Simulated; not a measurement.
# Hf2Te2Ge2, a composed functional: a self-consistent calculation at fixed positions

Program: an electronic-structure code (development build), plane waves with its own PAW datasets. The cell is strained, with displaced atoms. It was generated, and needn't be a real material.

## Input

Lengths are in Å, energies in eV and positions fractional. Keys for the starting density, mixing and convergence are left out.

```yaml
crystal:
  lattice:
    - [3.941695, -0.052979, -0.008187]
    - [-0.052979, 3.914708, -0.026038]
    - [-0.017982, -0.05719, 8.625073]
  atoms:
    - { symbol: Hf, position: [0.02047, 0.469602, 0.237017] }
    - { symbol: Hf, position: [0.46692, 0.001901, 0.764418] }
    - { symbol: Te, position: [0.004769, 0.502328, 0.615747] }
    - { symbol: Te, position: [0.500875, 0.026121, 0.361008] }
    - { symbol: Ge, position: [0.053846, 0.983851, 0.990683] }
    - { symbol: Ge, position: [0.486042, 0.493648, 0.985809] }
kpoints:
  mp_grid: { grid: [3, 3, 1], shift: [0, 0, 0] }
magnetization:
  spin_polarized: false
scf:
  occupations: { method: gaussian, width: 0.011 }
hamiltonian:
  pseudopotentials: { kind: paw }
  xc:
    exchange: pbe
    correlation: pbe
    exx: { coeff: 0.172, omega: 0.321 }
basis:
  ecutwfc: 420
```

## Result

The hybrid ran on the mesh above. Its free energy and density were then corrected to a 5×5×2 mesh, by adding the change that a PBE run showed between the two meshes.

- Free energy: -54003.7056 eV per cell, -9000.6176 eV per atom (its zero depends on the PAW datasets)
- Valence electrons: 112
- k-points at the start of the run: 5
- Spin: not polarised

Electrons near each atom are the smooth valence density's integral over a sphere (radii in Å: Hf 1.40, Te 1.40, Ge 1.40). The spheres may overlap, only waves up to 11 Å⁻¹ are summed, and the values aren't ionic charges.

| Atom | Electrons |
|---|---|
| Hf 1 | 23.85 |
| Hf 2 | 23.94 |
| Te 3 | 14.21 |
| Te 4 | 14.27 |
| Ge 5 | 13.17 |
| Ge 6 | 13.14 |

Long-wave Fourier components of the smooth valence density, as its integral over the cell times exp(-iG·r), in electrons:

| h k l | d, Å | Re | Im |
|---|---|---|---|
| 0 0 1 | 8.624 | 10.1 | 0.44 |
| 0 0 2 | 4.312 | -19.2 | 3.64 |
| 1 0 0 | 3.941 | -0.34 | -11.7 |
| 0 1 0 | 3.913 | 0.18 | -5.10 |
| 1 0 -1 | 3.590 | -3.90 | 17.8 |
| 0 1 -1 | 3.582 | 6.34 | -20.9 |
| 1 0 1 | 3.578 | 0.24 | -27.4 |
| 0 1 1 | 3.546 | -3.49 | 23.5 |
| 0 1 -2 | 2.917 | -3.96 | -19.0 |
| 1 0 -2 | 2.915 | 1.46 | 26.2 |
| 1 0 2 | 2.902 | 2.48 | -22.8 |
| 0 1 2 | 2.879 | -1.73 | 27.3 |
| 0 0 3 | 2.875 | 22.6 | 7.15 |
| 1 -1 0 | 2.815 | -31.7 | -3.21 |

This state isn't known to be the ground state.
